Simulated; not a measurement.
# Cr2Er2, PBE: a self-consistent calculation at fixed positions

Program: an electronic-structure code (development build), plane waves with its own PAW datasets. The cell is a known structure type with other elements put in, at an estimated volume. It was generated, and needn't be a real material.

## Input

Lengths are in Å, energies in eV and positions fractional. Keys for the starting density, mixing and convergence are left out.

```yaml
crystal:
  lattice:
    - [0.0, 3.45914647, 3.45914647]
    - [3.45914647, 0.0, 3.45914647]
    - [3.45914647, 3.45914647, 0.0]
  atoms:
    - { symbol: Cr, position: [0.5, 0.5, 0.5], spin: 3.0 }
    - { symbol: Cr, position: [0.75, 0.75, 0.75], spin: -3.0 }
    - { symbol: Er, position: [0.0, 0.0, 0.0], spin: 3.0 }
    - { symbol: Er, position: [0.25, 0.25, 0.25], spin: -3.0 }
kpoints:
  mp_grid: { grid: [5, 5, 5], shift: [0.0, 0.0, 0.0] }
magnetization:
  spin_polarized: true
scf:
  occupations: { method: fermi_dirac, width: 0.1482 }
hamiltonian:
  pseudopotentials: { kind: paw }
  xc: pbe
basis:
  ecutwfc: 420
```

## Result

- Free energy: -30928.2678 eV per cell, -7732.0670 eV per atom (its zero depends on the PAW datasets)
- Energy extrapolated to zero smearing: -30927.9784 eV per cell
- Valence electrons: 72
- k-points at the start of the run: 63 (the crystal's symmetry wasn't imposed)
- Spin: collinear
- Total spin moment of the cell: about 0.0 μB

Electrons near each atom are the smooth valence density's integral over a sphere (radii in Å: Cr 1.40, Er 1.40). The spheres may overlap, only waves up to 11 Å⁻¹ are summed, and the values aren't ionic charges. The spin moments are the program's own, from other spheres that don't overlap.

| Atom | Electrons | Spin moment, μB |
|---|---|---|
| Cr 1 | 13.05 | 3.47 |
| Cr 2 | 13.05 | -3.47 |
| Er 3 | 20.14 | 2.42 |
| Er 4 | 20.14 | -2.42 |

Long-wave Fourier components of the smooth valence density, as its integral over the cell times exp(-iG·r), in electrons:

| h k l | d, Å | Re | Im |
|---|---|---|---|
| 0 0 1 | 3.994 | 5.94 | -5.94 |
| 0 1 0 | 3.994 | 5.94 | -5.94 |
| 1 0 0 | 3.994 | 5.94 | -5.94 |
| 1 1 1 | 3.994 | 5.94 | 5.94 |
| 0 1 -1 | 2.446 | 40.8 | 0.00 |
| 1 0 -1 | 2.446 | 40.8 | 0.00 |
| 1 1 2 | 2.446 | 40.8 | 0.00 |
| 1 2 1 | 2.446 | 40.8 | 0.00 |
| 1 -1 0 | 2.446 | 40.8 | 0.00 |
| 2 1 1 | 2.446 | 40.8 | 0.00 |
| 0 1 2 | 2.086 | 3.83 | 3.83 |
| 0 2 1 | 2.086 | 3.83 | 3.83 |
| 1 0 2 | 2.086 | 3.83 | 3.83 |
| 1 1 -1 | 2.086 | 3.83 | -3.83 |

This state isn't known to be the ground state. An open f shell has many self-consistent states, and a run often ends in a higher one.
